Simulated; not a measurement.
# Sr8F15, PBE: a self-consistent calculation at fixed positions

Program: an electronic-structure code (development build), plane waves with its own PAW datasets. The cell is a crystal's, with a point defect. It was generated, and needn't be a real material.

## Input

Lengths are in Å, energies in eV and positions fractional. Keys for the starting density, mixing and convergence are left out.

```yaml
crystal:
  lattice:
    - [0.0, 5.85525582, 5.85525582]
    - [5.85525582, 0.0, 5.85525582]
    - [5.85525582, 5.85525582, 0.0]
  atoms:
    - { symbol: Sr, position: [0.000700412, 0.000700412, 0.000700412], spin: 0.25 }
    - { symbol: Sr, position: [0.000700412, 0.000700412, 0.497898765], spin: 0.25 }
    - { symbol: Sr, position: [0.000700412, 0.497898765, 0.000700412], spin: 0.25 }
    - { symbol: Sr, position: [0.0, 0.5, 0.5] }
    - { symbol: Sr, position: [0.497898765, 0.000700412, 0.000700412], spin: 0.25 }
    - { symbol: Sr, position: [0.5, 0.0, 0.5] }
    - { symbol: Sr, position: [0.5, 0.5, 0.0] }
    - { symbol: Sr, position: [0.5, 0.5, 0.5] }
    - { symbol: F, position: [0.125, 0.125, 0.125] }
    - { symbol: F, position: [0.125, 0.125, 0.625] }
    - { symbol: F, position: [0.125, 0.625, 0.125] }
    - { symbol: F, position: [0.125, 0.625, 0.625] }
    - { symbol: F, position: [0.625, 0.125, 0.125] }
    - { symbol: F, position: [0.625, 0.125, 0.625] }
    - { symbol: F, position: [0.625, 0.625, 0.125] }
    - { symbol: F, position: [0.625, 0.625, 0.625] }
    - { symbol: F, position: [0.375, 0.375, 0.375] }
    - { symbol: F, position: [0.375, 0.375, 0.875] }
    - { symbol: F, position: [0.375, 0.875, 0.375] }
    - { symbol: F, position: [0.375, 0.875, 0.875] }
    - { symbol: F, position: [0.875, 0.375, 0.375] }
    - { symbol: F, position: [0.875, 0.375, 0.875] }
    - { symbol: F, position: [0.875, 0.875, 0.375] }
kpoints:
  mp_grid: { grid: [3, 3, 3], shift: [0.0, 0.0, 0.0] }
magnetization:
  spin_polarized: true
scf:
  occupations: { method: gaussian, width: 0.0195 }
hamiltonian:
  pseudopotentials: { kind: paw }
  xc: pbe
basis:
  ecutwfc: 420
```

## Result

- Free energy: -40525.5028 eV per cell, -1761.9784 eV per atom (its zero depends on the PAW datasets)
- Energy extrapolated to zero smearing: -40525.5028 eV per cell
- Valence electrons: 185
- k-points at the start of the run: 4
- Spin: collinear
- Total spin moment of the cell: about 0.9 μB

Electrons near each atom are the smooth valence density's integral over a sphere (radii in Å: Sr 1.40, F 0.96). The spheres may overlap, only waves up to 11 Å⁻¹ are summed, and the values aren't ionic charges. The spin moments are the program's own, from other spheres that don't overlap.

| Atom | Electrons | Spin moment, μB |
|---|---|---|
| Sr 1 | 8.04 | 0.02 |
| Sr 2 | 8.04 | 0.02 |
| Sr 3 | 8.04 | 0.02 |
| Sr 4 | 8.04 | 0.00 |
| Sr 5 | 8.04 | 0.02 |
| Sr 6 | 8.04 | 0.00 |
| Sr 7 | 8.04 | 0.00 |
| Sr 8 | 8.04 | 0.00 |
| F 9 | 6.72 | 0.01 |
| F 10 | 6.71 | 0.01 |
| F 11 | 6.71 | 0.01 |
| F 12 | 6.71 | 0.01 |
| F 13 | 6.71 | 0.01 |
| F 14 | 6.71 | 0.01 |
| F 15 | 6.71 | 0.01 |
| F 16 | 6.72 | 0.00 |
| F 17 | 6.72 | 0.00 |
| F 18 | 6.72 | 0.00 |
| F 19 | 6.72 | 0.00 |
| F 20 | 6.72 | 0.00 |
| F 21 | 6.72 | 0.00 |
| F 22 | 6.72 | 0.00 |
| F 23 | 6.72 | 0.00 |

Long-wave Fourier components of the smooth valence density, as its integral over the cell times exp(-iG·r), in electrons:

| h k l | d, Å | Re | Im |
|---|---|---|---|
| 0 0 1 | 6.761 | -4.73 | -4.92 |
| 0 1 0 | 6.761 | -4.73 | -4.92 |
| 1 0 0 | 6.761 | -4.73 | -4.92 |
| 1 1 1 | 6.761 | 4.73 | -4.92 |
| 0 1 1 | 5.855 | 0.00 | -6.85 |
| 1 0 1 | 5.855 | 0.00 | -6.85 |
| 1 1 0 | 5.855 | 0.00 | -6.85 |
| 0 1 -1 | 4.140 | -6.15 | 0.00 |
| 1 0 -1 | 4.140 | -6.15 | 0.00 |
| 1 1 2 | 4.140 | 6.15 | 0.00 |
| 1 2 1 | 4.140 | 6.15 | 0.00 |
| 1 -1 0 | 4.140 | -6.15 | 0.00 |
| 2 1 1 | 4.140 | 6.15 | 0.00 |
| 1 1 -1 | 3.531 | -4.13 | -4.21 |

This state isn't known to be the ground state.
